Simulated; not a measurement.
# H4Ti2Fe2, r2SCAN: a self-consistent calculation at fixed positions

Program: an electronic-structure code (development build), plane waves with its own PAW datasets. The cell is strained, with displaced atoms. It was generated, and needn't be a real material.

## Input

Lengths are in Å, energies in eV and positions fractional. Keys for the starting density, mixing and convergence are left out.

```yaml
crystal:
  lattice:
    - [4.599182, -0.0025, -0.014896]
    - [-0.565641, 4.534462, 0.000847]
    - [-0.00897, -0.000594, 2.751813]
  atoms:
    - { symbol: H, position: [0.043678, 0.954392, 0.954473] }
    - { symbol: Ti, position: [0.255507, 0.203747, 0.501547] }
    - { symbol: Ti, position: [0.760374, 0.780583, 0.500024] }
    - { symbol: H, position: [0.519558, 0.032083, 0.050766] }
    - { symbol: H, position: [0.020789, 0.482259, 0.517486] }
    - { symbol: H, position: [0.478158, 0.461353, 0.950145] }
    - { symbol: Fe, position: [0.241351, 0.770686, 0.025679] }
    - { symbol: Fe, position: [0.818637, 0.293243, 0.017998] }
kpoints:
  mp_grid: { grid: [4, 4, 6], shift: [0.5, 0.5, 0.0] }
magnetization:
  spin_polarized: false
scf:
  occupations: { method: fermi_dirac }
  lower_state_search: "off"
hamiltonian:
  pseudopotentials: { kind: paw }
  xc: r2scan
basis:
  ecutwfc: 500
```

## Result

- Free energy: -14044.0061 eV per cell, -1755.5008 eV per atom (its zero depends on the PAW datasets)
- Energy extrapolated to zero smearing: -14043.9240 eV per cell
- Valence electrons: 60
- k-points at the start of the run: 48
- Spin: not polarised

Electrons near each atom are the smooth valence density's integral over a sphere (radii in Å: H 0.66, Ti 1.40, Fe 1.40). The spheres may overlap, only waves up to 11 Å⁻¹ are summed, and the values aren't ionic charges.

| Atom | Electrons |
|---|---|
| H 1 | 0.96 |
| Ti 2 | 11.57 |
| Ti 3 | 11.27 |
| H 4 | 0.77 |
| H 5 | 0.75 |
| H 6 | 0.71 |
| Fe 7 | 16.76 |
| Fe 8 | 16.34 |

Long-wave Fourier components of the smooth valence density, as its integral over the cell times exp(-iG·r), in electrons:

| h k l | d, Å | Re | Im |
|---|---|---|---|
| 1 0 0 | 4.563 | 6.82 | -1.64 |
| 0 1 0 | 4.534 | 2.64 | 0.38 |
| 1 -1 0 | 3.437 | -8.77 | -2.27 |
| 1 1 0 | 3.033 | 6.16 | -7.98 |
| 0 0 1 | 2.752 | 9.21 | -2.69 |
| 1 0 -1 | 2.363 | 3.83 | -0.51 |
| 0 1 -1 | 2.353 | -3.61 | 0.22 |
| 0 1 1 | 2.352 | -2.58 | -0.07 |
| 1 0 1 | 2.350 | 3.00 | -1.21 |
| 2 0 0 | 2.282 | -24.9 | 6.89 |
| 0 2 0 | 2.267 | -25.2 | 6.84 |
| 1 -1 -1 | 2.153 | -26.8 | -2.54 |
| 2 -1 0 | 2.148 | -9.42 | 1.38 |
| 1 -1 1 | 2.143 | -26.8 | 3.15 |

This state isn't known to be the ground state.
